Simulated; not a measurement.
# W2Sb4, r2SCAN with spin-orbit coupling: a self-consistent calculation at fixed positions

Program: an electronic-structure code (development build), plane waves with its own PAW datasets. The cell is a known structure type with other elements put in, at an estimated volume. It was generated, and needn't be a real material.

## Input

Lengths are in Å, energies in eV and positions fractional. Keys for the starting density, mixing and convergence are left out.

```yaml
crystal:
  lattice:
    - [3.419881, 0.0, 0.0]
    - [-1.70994, 2.961708, 0.0]
    - [0.0, 0.0, 13.504465]
  atoms:
    - { symbol: W, position: [0.33333, 0.66667, 0.25], spin: 1, spin_axis: [0.0, 0.0, 1.0] }
    - { symbol: W, position: [0.66666, 0.33333, 0.75], spin: 1, spin_axis: [0.0, 0.0, 1.0] }
    - { symbol: Sb, position: [0.33333, 0.66667, 0.6211] }
    - { symbol: Sb, position: [0.66666, 0.33333, 0.1211] }
    - { symbol: Sb, position: [0.33333, 0.66667, 0.8789] }
    - { symbol: Sb, position: [0.66667, 0.33334, 0.3789] }
kpoints:
  mp_grid: { grid: [6, 6, 2], shift: [0.0, 0.0, 0.5] }
magnetization:
  noncollinear: true
  spin_orbit: true
scf:
  occupations: { method: gaussian, width: 0.0317 }
hamiltonian:
  pseudopotentials: { kind: paw_fr }
  xc: r2scan
basis:
  ecutwfc: 500
```

## Result

- Free energy: -46695.4123 eV per cell, -7782.5687 eV per atom (its zero depends on the PAW datasets)
- Energy extrapolated to zero smearing: -46695.4113 eV per cell
- Valence electrons: 88
- k-points at the start of the run: 7
- Spin: spinor wavefunctions, with every site's spin moment under 0.01 μB

Electrons near each atom are the smooth valence density's integral over a sphere (radii in Å: W 1.40, Sb 1.40). The spheres may overlap, only waves up to 11 Å⁻¹ are summed, and the values aren't ionic charges.

| Atom | Electrons |
|---|---|
| W 1 | 12.75 |
| W 2 | 12.75 |
| Sb 3 | 13.34 |
| Sb 4 | 13.34 |
| Sb 5 | 13.34 |
| Sb 6 | 13.34 |

Long-wave Fourier components of the smooth valence density, as its integral over the cell times exp(-iG·r), in electrons:

| h k l | d, Å | Re | Im |
|---|---|---|---|
| 0 0 2 | 6.752 | -21.7 | 0.00 |
| 0 0 4 | 3.376 | -22.0 | 0.00 |
| 0 1 0 | 2.962 | -25.0 | 0.00 |
| 1 0 0 | 2.962 | -25.0 | 0.00 |
| 1 -1 0 | 2.962 | -25.0 | 0.00 |
| 0 1 1 | 2.893 | -8.24 | 0.00 |
| 0 1 -1 | 2.893 | 8.24 | 0.00 |
| 1 0 1 | 2.893 | 8.24 | 0.00 |
| 1 0 -1 | 2.893 | -8.24 | 0.00 |
| 1 -1 1 | 2.893 | -8.24 | 0.00 |
| 1 -1 -1 | 2.893 | 8.24 | 0.00 |
| 0 1 2 | 2.712 | 5.65 | 0.00 |
| 0 1 -2 | 2.712 | 5.65 | 0.00 |
| 1 0 2 | 2.712 | 5.65 | 0.00 |

This state isn't known to be the ground state.
